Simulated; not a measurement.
# Os2Cr5, r2SCAN: a self-consistent calculation at fixed positions

Program: an electronic-structure code (development build), plane waves with its own PAW datasets. The cell is a crystal's, with a point defect. It was generated, and needn't be a real material.

## Input

Lengths are in Å, energies in eV and positions fractional. Keys for the starting density, mixing and convergence are left out.

```yaml
crystal:
  lattice:
    - [4.786889, -0.096686, -0.023097]
    - [-0.096686, 4.806995, -0.074434]
    - [-0.023097, -0.074434, 4.699582]
  atoms:
    - { symbol: Os, position: [0.994878, 0.003998, 0.004757] }
    - { symbol: Os, position: [0.507696, 0.48998, 0.489962] }
    - { symbol: Cr, position: [0.26061, 0.997055, 0.493629] }
    - { symbol: Cr, position: [0.51135, 0.747057, 0.990859] }
    - { symbol: Cr, position: [0.733749, 0.980989, 0.508409] }
    - { symbol: Cr, position: [0.493359, 0.241354, 0.992141] }
    - { symbol: Cr, position: [0.990955, 0.499517, 0.244547] }
kpoints:
  mp_grid: { grid: [4, 4, 4], shift: [0.0, 0.0, 0.0] }
magnetization:
  spin_polarized: false
scf:
  occupations: { method: tetrahedron }
  lower_state_search: "off"
hamiltonian:
  pseudopotentials: { kind: paw }
  xc: r2scan
basis:
  ecutwfc: 500
```

## Result

- Free energy: -39703.4377 eV per cell, -5671.9197 eV per atom (its zero depends on the PAW datasets)
- Valence electrons: 102
- k-points at the start of the run: 36
- Spin: not polarised

Electrons near each atom are the smooth valence density's integral over a sphere (radii in Å: Os 1.40, Cr 1.40). The spheres may overlap, only waves up to 11 Å⁻¹ are summed, and the values aren't ionic charges.

| Atom | Electrons |
|---|---|
| Os 1 | 14.87 |
| Os 2 | 14.90 |
| Cr 3 | 13.62 |
| Cr 4 | 13.61 |
| Cr 5 | 13.67 |
| Cr 6 | 13.64 |
| Cr 7 | 13.24 |

Long-wave Fourier components of the smooth valence density, as its integral over the cell times exp(-iG·r), in electrons:

| h k l | d, Å | Re | Im |
|---|---|---|---|
| 0 1 0 | 4.802 | 12.1 | 0.49 |
| 1 0 0 | 4.784 | -13.7 | 2.00 |
| 0 0 1 | 4.698 | 0.41 | -11.3 |
| 1 -1 0 | 3.460 | 10.5 | -1.11 |
| 0 1 -1 | 3.413 | 0.45 | -11.5 |
| 1 0 -1 | 3.370 | 2.51 | 10.9 |
| 1 0 1 | 3.334 | 1.77 | -10.5 |
| 1 1 0 | 3.322 | 5.80 | -0.65 |
| 0 1 1 | 3.306 | -0.17 | 9.33 |
| 1 -1 1 | 2.806 | -0.37 | 9.41 |
| 1 -1 -1 | 2.766 | 2.48 | -6.67 |
| 1 1 -1 | 2.751 | 2.05 | -7.60 |
| 1 1 1 | 2.676 | -0.46 | 7.66 |
| 0 2 0 | 2.401 | 21.4 | 1.59 |

This state isn't known to be the ground state.
